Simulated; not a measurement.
# Co2PrNi2, PBE with spin-orbit coupling: a self-consistent calculation at fixed positions

Program: an electronic-structure code (development build), plane waves with its own PAW datasets. The cell is a known structure type with other elements put in, at an estimated volume. It was generated, and needn't be a real material.

## Input

Lengths are in Å, energies in eV and positions fractional. Keys for the starting density, mixing and convergence are left out.

```yaml
crystal:
  lattice:
    - [0.0, 4.036228, 0.0]
    - [4.036228, 0.0, 0.0]
    - [2.018114, 2.018114, -4.615826]
  atoms:
    - { symbol: Co, position: [0.375, 0.375, 0.25], spin: 3, spin_axis: [-0.61219, -0.77863, -0.1377] }
    - { symbol: Co, position: [0.625, 0.625, 0.75], spin: 3, spin_axis: [-0.61219, -0.77863, -0.1377] }
    - { symbol: Pr, position: [0.0, 0.0, 0.0], spin: 2, spin_axis: [-0.61219, -0.77863, -0.1377] }
    - { symbol: Ni, position: [0.75, 0.25, 0.5], spin: 2, spin_axis: [-0.61219, -0.77863, -0.1377] }
    - { symbol: Ni, position: [0.25, 0.75, 0.5], spin: 2, spin_axis: [-0.61219, -0.77863, -0.1377] }
kpoints:
  mp_grid: { grid: [5, 5, 4], shift: [0.5, 0.5, 0.5] }
magnetization:
  noncollinear: true
  spin_orbit: true
scf:
  occupations: { method: gaussian, width: 0.05 }
hamiltonian:
  pseudopotentials: { kind: paw_fr }
  xc: pbe
basis:
  ecutwfc: 420
```

## Result

- Free energy: -28873.9339 eV per cell, -5774.7868 eV per atom (its zero depends on the PAW datasets)
- Energy extrapolated to zero smearing: -28873.9260 eV per cell
- Valence electrons: 83
- k-points at the start of the run: 50
- Spin: spinor wavefunctions
- Total spin moment of the cell: about (-0.4, 0.3, -1.5) μB

Electrons near each atom are the smooth valence density's integral over a sphere (radii in Å: Co 1.39, Pr 1.40, Ni 1.38). The spheres may overlap, only waves up to 11 Å⁻¹ are summed, and the values aren't ionic charges. The spin moments are the program's own, under a smooth weight round each atom that overlaps its neighbours', so an atom can show some of a neighbour's spin and they needn't add up to the total.

| Atom | Electrons | Spin moment (x, y, z), μB |
|---|---|---|
| Co 1 | 16.84 | -0.35, 0.26, -1.35 |
| Co 2 | 16.84 | -0.35, 0.26, -1.35 |
| Pr 3 | 10.51 | 0.44, -0.31, 1.67 |
| Ni 4 | 17.76 | -0.12, 0.09, -0.47 |
| Ni 5 | 17.76 | -0.12, 0.09, -0.47 |

Long-wave Fourier components of the smooth valence density, as its integral over the cell times exp(-iG·r), in electrons:

| h k l | d, Å | Re | Im |
|---|---|---|---|
| 0 0 1 | 4.616 | -22.9 | 0.00 |
| 0 1 0 | 3.698 | -12.3 | 0.00 |
| 0 1 1 | 3.698 | -12.3 | 0.00 |
| 1 0 0 | 3.698 | -12.3 | 0.00 |
| 1 0 1 | 3.698 | -12.3 | 0.00 |
| 1 1 1 | 2.854 | 3.15 | 0.00 |
| 1 -1 0 | 2.854 | 3.16 | 0.00 |
| 0 1 2 | 2.447 | 19.7 | 0.00 |
| 0 1 -1 | 2.447 | 19.7 | 0.00 |
| 1 0 2 | 2.447 | 19.7 | 0.00 |
| 1 0 -1 | 2.447 | 19.7 | 0.00 |
| 1 1 0 | 2.428 | 28.0 | 0.00 |
| 1 1 2 | 2.428 | 28.0 | 0.00 |
| 1 -1 1 | 2.428 | 28.0 | 0.00 |

This state isn't known to be the ground state. An open f shell has many self-consistent states, and a run often ends in a higher one.
